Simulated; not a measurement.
# La2Ge2Pd2, r2SCAN: a self-consistent calculation at fixed positions

Program: an electronic-structure code (development build), plane waves with its own PAW datasets. The cell is a known structure type with other elements put in, then strained and with its atoms displaced. It was generated, and needn't be a real material.

## Input

Lengths are in Å, energies in eV and positions fractional. Keys for the starting density, mixing and convergence are left out.

```yaml
crystal:
  lattice:
    - [2.357145, 3.911867, 0.021716]
    - [-2.371458, 3.92013, -0.006855]
    - [0.0454, 0.013633, 6.930559]
  atoms:
    - { symbol: La, position: [0.909419, 0.073703, 0.978013] }
    - { symbol: La, position: [0.030441, 0.045243, 0.476477] }
    - { symbol: Ge, position: [0.329339, 0.369914, 0.346978] }
    - { symbol: Ge, position: [0.600461, 0.724115, 0.830807] }
    - { symbol: Pd, position: [0.31434, 0.360312, 0.656245] }
    - { symbol: Pd, position: [0.63815, 0.673965, 0.202546] }
kpoints:
  mp_grid: { grid: [5, 5, 3], shift: [0.0, 0.0, 0.5] }
magnetization:
  spin_polarized: false
scf:
  occupations: { method: fermi_dirac }
  lower_state_search: "off"
hamiltonian:
  pseudopotentials: { kind: paw }
  xc: r2scan
basis:
  ecutwfc: 500
```

## Result

- Free energy: -35109.1273 eV per cell, -5851.5212 eV per atom (its zero depends on the PAW datasets)
- Energy extrapolated to zero smearing: -35109.0596 eV per cell
- Valence electrons: 86
- k-points at the start of the run: 38
- Spin: not polarised

Electrons near each atom are the smooth valence density's integral over a sphere (radii in Å: La 1.40, Ge 1.40, Pd 1.40). The spheres may overlap, only waves up to 11 Å⁻¹ are summed, and the values aren't ionic charges.

| Atom | Electrons |
|---|---|
| La 1 | 8.32 |
| La 2 | 8.47 |
| Ge 3 | 13.54 |
| Ge 4 | 13.10 |
| Pd 5 | 17.64 |
| Pd 6 | 17.41 |

Long-wave Fourier components of the smooth valence density, as its integral over the cell times exp(-iG·r), in electrons:

| h k l | d, Å | Re | Im |
|---|---|---|---|
| 0 0 1 | 6.930 | -5.44 | -1.45 |
| 0 1 0 | 4.054 | -13.8 | 0.17 |
| 1 0 0 | 4.041 | -18.1 | -3.33 |
| 1 1 0 | 3.916 | -9.20 | -1.95 |
| 0 1 -1 | 3.513 | 1.76 | 14.5 |
| 1 0 1 | 3.511 | 4.26 | 22.0 |
| 0 1 1 | 3.486 | 9.82 | 20.7 |
| 1 0 -1 | 3.472 | -7.43 | 21.1 |
| 0 0 2 | 3.465 | -15.1 | 2.39 |
| 1 1 1 | 3.415 | -3.10 | -18.9 |
| 1 1 -1 | 3.404 | 6.91 | -15.7 |
| 1 0 2 | 2.647 | 16.1 | -2.90 |
| 0 1 -2 | 2.646 | 18.0 | -12.8 |
| 0 1 2 | 2.623 | 11.8 | -5.64 |

This state isn't known to be the ground state.
